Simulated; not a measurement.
# Cl2, a composed functional: a self-consistent calculation at fixed positions

Program: an electronic-structure code (development build), plane waves with its own PAW datasets. The system is an isolated atom, molecule or cluster in a periodic box.

## Input

Lengths are in Å, energies in eV and positions fractional. Keys for the starting density, mixing and convergence are left out.

```yaml
crystal:
  lattice:
    - [10.185479, 0.0, 0.0]
    - [0.0, 10.185479, 0.0]
    - [0.0, 0.0, 10.185479]
  atoms:
    - { symbol: Cl, position: [0.5, 0.5, 0.418501643], spin: 2.0 }
    - { symbol: Cl, position: [0.5, 0.5, 0.581498357] }
kpoints:
  mp_grid: { grid: [1, 1, 1], shift: [0.0, 0.0, 0.0] }
magnetization:
  spin_polarized: true
scf:
  occupations: { method: gaussian, width: 0.0215 }
hamiltonian:
  pseudopotentials: { kind: paw }
  xc: { exchange: rpw86, correlation: none }
basis:
  ecutwfc: 420
```

## Result

- Free energy: -2151.2425 eV per cell, -1075.6213 eV per atom (its zero depends on the PAW datasets)
- Energy extrapolated to zero smearing: -2151.2425 eV per cell
- Valence electrons: 14
- k-points at the start of the run: 1
- Spin: collinear, with every site's spin moment under 0.01 μB

Electrons near each atom are the smooth valence density's integral over a sphere (radii in Å: Cl 1.28). The spheres may overlap, only waves up to 11 Å⁻¹ are summed, and the values aren't ionic charges.

| Atom | Electrons |
|---|---|
| Cl 1 | 6.86 |
| Cl 2 | 6.86 |

Long-wave Fourier components of the smooth valence density, as its integral over the cell times exp(-iG·r), in electrons:

| h k l | d, Å | Re | Im |
|---|---|---|---|
| 0 0 1 | 10.185 | -11.4 | 0.00 |
| 0 1 0 | 10.185 | -13.1 | 0.00 |
| 1 0 0 | 10.185 | -13.1 | 0.00 |
| 0 1 1 | 7.202 | 10.7 | 0.00 |
| 0 1 -1 | 7.202 | 10.7 | 0.00 |
| 1 0 1 | 7.202 | 10.7 | 0.00 |
| 1 0 -1 | 7.202 | 10.7 | 0.00 |
| 1 1 0 | 7.202 | 12.3 | 0.00 |
| 1 -1 0 | 7.202 | 12.3 | 0.00 |
| 1 1 1 | 5.881 | -10.1 | 0.00 |
| 1 1 -1 | 5.881 | -10.1 | 0.00 |
| 1 -1 1 | 5.881 | -10.1 | 0.00 |
| 1 -1 -1 | 5.881 | -10.1 | 0.00 |
| 0 0 2 | 5.093 | 5.57 | 0.00 |

This state isn't known to be the ground state.
